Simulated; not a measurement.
# S3AlCu, B3LYP: a self-consistent calculation at fixed positions

Program: an electronic-structure code (development build), plane waves with its own PAW datasets. The cell is a known structure type with other elements put in, at an estimated volume, with no exact symmetry. It was generated, and needn't be a real material.

## Input

Lengths are in Å, energies in eV and positions fractional. Keys for the starting density, mixing and convergence are left out.

```yaml
crystal:
  lattice:
    - [6.03879208, 0.0, 0.0]
    - [2.88783391, 5.90263207, 0.0]
    - [-2.92690368, 1.39480016, 5.02350024]
  atoms:
    - { symbol: S, position: [0.3546, 0.2248, 0.9717] }
    - { symbol: Al, position: [0.2087, 0.9368, 0.852] }
    - { symbol: S, position: [0.0112, 0.7636, 0.5628] }
    - { symbol: S, position: [0.2734, 0.7679, 0.2073] }
    - { symbol: Cu, position: [0.2214, 0.429, 0.3612] }
kpoints:
  mp_grid: { grid: [3, 2, 2], shift: [0, 0, 0] }
magnetization:
  spin_polarized: false
scf:
  occupations: { method: fermi_dirac }
hamiltonian:
  pseudopotentials: { kind: paw }
  xc: b3lyp
basis:
  ecutwfc: 420
```

## Result

The hybrid ran on the mesh above. Its free energy and density were then corrected to a 4×3×4 mesh, by adding the change that a BLYP run showed between the two meshes.

- Free energy: -9892.3113 eV per cell, -1978.4623 eV per atom (its zero depends on the PAW datasets)
- Valence electrons: 40
- k-points at the start of the run: 8
- Spin: not polarised

Electrons near each atom are the smooth valence density's integral over a sphere (radii in Å: S 1.32, Al 1.40, Cu 1.40). The spheres may overlap, only waves up to 11 Å⁻¹ are summed, and the values aren't ionic charges.

| Atom | Electrons |
|---|---|
| S 1 | 5.03 |
| Al 2 | 2.22 |
| S 3 | 5.11 |
| S 4 | 5.19 |
| Cu 5 | 17.90 |

Long-wave Fourier components of the smooth valence density, as its integral over the cell times exp(-iG·r), in electrons:

| h k l | d, Å | Re | Im |
|---|---|---|---|
| 0 1 0 | 5.688 | -12.3 | -1.93 |
| 0 0 1 | 5.024 | -8.43 | -13.7 |
| 1 0 -1 | 4.975 | 6.53 | 5.53 |
| 1 1 0 | 4.974 | -7.89 | 18.0 |
| 1 0 0 | 4.558 | 4.29 | -25.5 |
| 1 1 -1 | 4.411 | -4.43 | -14.9 |
| 0 1 1 | 4.393 | 8.03 | 10.1 |
| 0 1 -1 | 3.347 | 12.6 | -11.5 |
| 1 -1 -1 | 3.311 | -14.9 | -9.37 |
| 1 2 0 | 3.253 | 12.8 | -1.02 |
| 1 1 1 | 3.033 | 11.2 | -5.22 |
| 2 1 -1 | 3.018 | -10.3 | -2.58 |
| 1 0 -2 | 2.989 | -13.5 | 2.25 |
| 1 -1 0 | 2.915 | 2.99 | 9.31 |

This state isn't known to be the ground state.
